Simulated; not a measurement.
# Sr4Li4Sb4, PBE: a self-consistent calculation at fixed positions

Program: an electronic-structure code (development build), plane waves with its own PAW datasets. The cell is a slab in vacuum. It was generated, and needn't be a real material.

## Input

Lengths are in Å, energies in eV and positions fractional. Keys for the starting density, mixing and convergence are left out.

```yaml
crystal:
  lattice:
    - [8.50407, 0.0, 0.0]
    - [0.338786, -8.985911, 0.0]
    - [0.0, 0.0, 19.54119238]
  atoms:
    - { symbol: Sr, position: [0.000658, 0.301573, 0.44955242] }
    - { symbol: Sr, position: [0.495513, 0.798493, 0.56279375] }
    - { symbol: Sr, position: [0.506428, 0.208979, 0.43497858] }
    - { symbol: Sr, position: [0.00713, 0.715278, 0.56140429] }
    - { symbol: Li, position: [0.341199, 0.428914, 0.55663168] }
    - { symbol: Li, position: [0.165538, 0.920073, 0.44124388] }
    - { symbol: Li, position: [0.847539, 0.078901, 0.55995702] }
    - { symbol: Li, position: [0.660797, 0.579864, 0.43788412] }
    - { symbol: Sb, position: [0.289846, 0.582854, 0.44519135] }
    - { symbol: Sb, position: [0.225239, 0.088486, 0.56502143] }
    - { symbol: Sb, position: [0.770297, 0.902165, 0.44098168] }
    - { symbol: Sb, position: [0.729886, 0.410009, 0.56110355] }
kpoints:
  mp_grid: { grid: [2, 2, 1], shift: [0.5, 0.5, 0.0] }
magnetization:
  spin_polarized: false
scf:
  occupations: { method: fermi_dirac, width: 0.0103 }
  lower_state_search: "off"
hamiltonian:
  pseudopotentials: { kind: paw }
  xc: pbe
efield:
  axis: 3
  dipole_correction: true
  amplitude: 0.098
basis:
  ecutwfc: 420
```

## Result

- Free energy: -40938.1887 eV per cell, -3411.5157 eV per atom (its zero depends on the PAW datasets)
- Energy extrapolated to zero smearing: -40938.1887 eV per cell
- Valence electrons: 112
- k-points at the start of the run: 2
- Spin: not polarised

Electrons near each atom are the smooth valence density's integral over a sphere (radii in Å: Sr 1.40, Li 1.40, Sb 1.40). The spheres may overlap, only waves up to 11 Å⁻¹ are summed, and the values aren't ionic charges.

| Atom | Electrons |
|---|---|
| Sr 1 | 7.98 |
| Sr 2 | 7.96 |
| Sr 3 | 7.94 |
| Sr 4 | 7.96 |
| Li 5 | 2.53 |
| Li 6 | 2.42 |
| Li 7 | 2.45 |
| Li 8 | 2.45 |
| Sb 9 | 13.10 |
| Sb 10 | 13.05 |
| Sb 11 | 13.06 |
| Sb 12 | 13.05 |

Long-wave Fourier components of the smooth valence density, as the integral over the cell of the density times exp(-iG·r), in electrons:

| h k l | d, Å | Re | Im |
|---|---|---|---|
| 0 0 1 | 19.541 | -102 | 1.44 |
| 0 0 2 | 9.771 | 76.3 | -2.21 |
| 0 1 0 | 8.986 | -0.53 | 0.42 |
| 1 0 0 | 8.498 | -1.23 | -0.02 |
| 0 1 1 | 8.164 | 2.02 | 0.15 |
| 0 1 -1 | 8.164 | -0.41 | -1.04 |
| 1 0 1 | 7.793 | 2.02 | 1.50 |
| 1 0 -1 | 7.793 | -0.21 | -1.41 |
| 0 1 2 | 6.614 | -3.75 | -0.58 |
| 0 1 -2 | 6.614 | 0.75 | 1.55 |
| 0 0 3 | 6.514 | -41.5 | 1.91 |
| 1 0 2 | 6.412 | -1.81 | -2.56 |
| 1 0 -2 | 6.412 | 1.75 | 2.32 |
| 1 1 0 | 6.294 | 3.47 | -0.98 |

This state isn't known to be the ground state.
